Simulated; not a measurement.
# Hg2Cl4Ag2, PBE: a self-consistent calculation at fixed positions

Program: an electronic-structure code (development build), plane waves with its own PAW datasets. The cell is a known structure type with other elements put in, then strained and with its atoms displaced. It was generated, and needn't be a real material.

## Input

Lengths are in Å, energies in eV and positions fractional. Keys for the starting density, mixing and convergence are left out.

```yaml
crystal:
  lattice:
    - [4.086776, -0.019118, -0.04338]
    - [2.08535, -9.353819, -0.218962]
    - [0.056388, -0.116828, -5.268621]
  atoms:
    - { symbol: Hg, position: [0.587338, 0.833265, 0.729425] }
    - { symbol: Hg, position: [0.47173, 0.130587, 0.223536] }
    - { symbol: Cl, position: [0.173156, 0.553739, 0.767452] }
    - { symbol: Cl, position: [0.758622, 0.469755, 0.260469] }
    - { symbol: Ag, position: [0.756599, 0.419824, 0.771456] }
    - { symbol: Ag, position: [0.236439, 0.590502, 0.253432] }
    - { symbol: Cl, position: [0.861663, 0.134209, 0.712283] }
    - { symbol: Cl, position: [0.094122, 0.859181, 0.241191] }
kpoints:
  mp_grid: { grid: [5, 2, 4], shift: [0.0, 0.0, 0.5] }
magnetization:
  spin_polarized: false
scf:
  occupations: { method: fermi_dirac }
  lower_state_search: "off"
hamiltonian:
  pseudopotentials: { kind: paw }
  xc: pbe
basis:
  ecutwfc: 420
```

## Result

- Free energy: -47127.0187 eV per cell, -5890.8773 eV per atom (its zero depends on the PAW datasets)
- Energy extrapolated to zero smearing: -47126.9130 eV per cell
- Valence electrons: 106
- k-points at the start of the run: 20
- Spin: not polarised

Electrons near each atom are the smooth valence density's integral over a sphere (radii in Å: Hg 1.40, Cl 1.28, Ag 1.40). The spheres may overlap, only waves up to 11 Å⁻¹ are summed, and the values aren't ionic charges.

| Atom | Electrons |
|---|---|
| Hg 1 | 18.37 |
| Hg 2 | 18.35 |
| Cl 3 | 6.32 |
| Cl 4 | 6.39 |
| Ag 5 | 18.06 |
| Ag 6 | 18.22 |
| Cl 7 | 6.07 |
| Cl 8 | 6.11 |

Long-wave Fourier components of the smooth valence density, as its integral over the cell times exp(-iG·r), in electrons:

| h k l | d, Å | Re | Im |
|---|---|---|---|
| 0 1 0 | 9.337 | -12.8 | 4.66 |
| 0 0 1 | 5.264 | 1.69 | -0.19 |
| 0 1 1 | 4.673 | -5.93 | -6.49 |
| 0 2 0 | 4.669 | 13.1 | -4.51 |
| 0 1 -1 | 4.503 | 2.65 | -0.60 |
| 1 1 0 | 3.999 | -2.50 | 3.14 |
| 1 0 0 | 3.985 | -16.3 | 6.75 |
| 0 2 1 | 3.570 | -36.1 | -6.00 |
| 1 2 0 | 3.429 | -22.8 | 1.61 |
| 0 2 -1 | 3.420 | 39.0 | 3.47 |
| 1 -1 0 | 3.403 | -26.7 | 0.13 |
| 1 1 1 | 3.231 | 30.6 | -1.42 |
| 1 0 1 | 3.194 | -33.9 | 1.22 |
| 1 0 -1 | 3.160 | 32.0 | -2.44 |

This state isn't known to be the ground state.
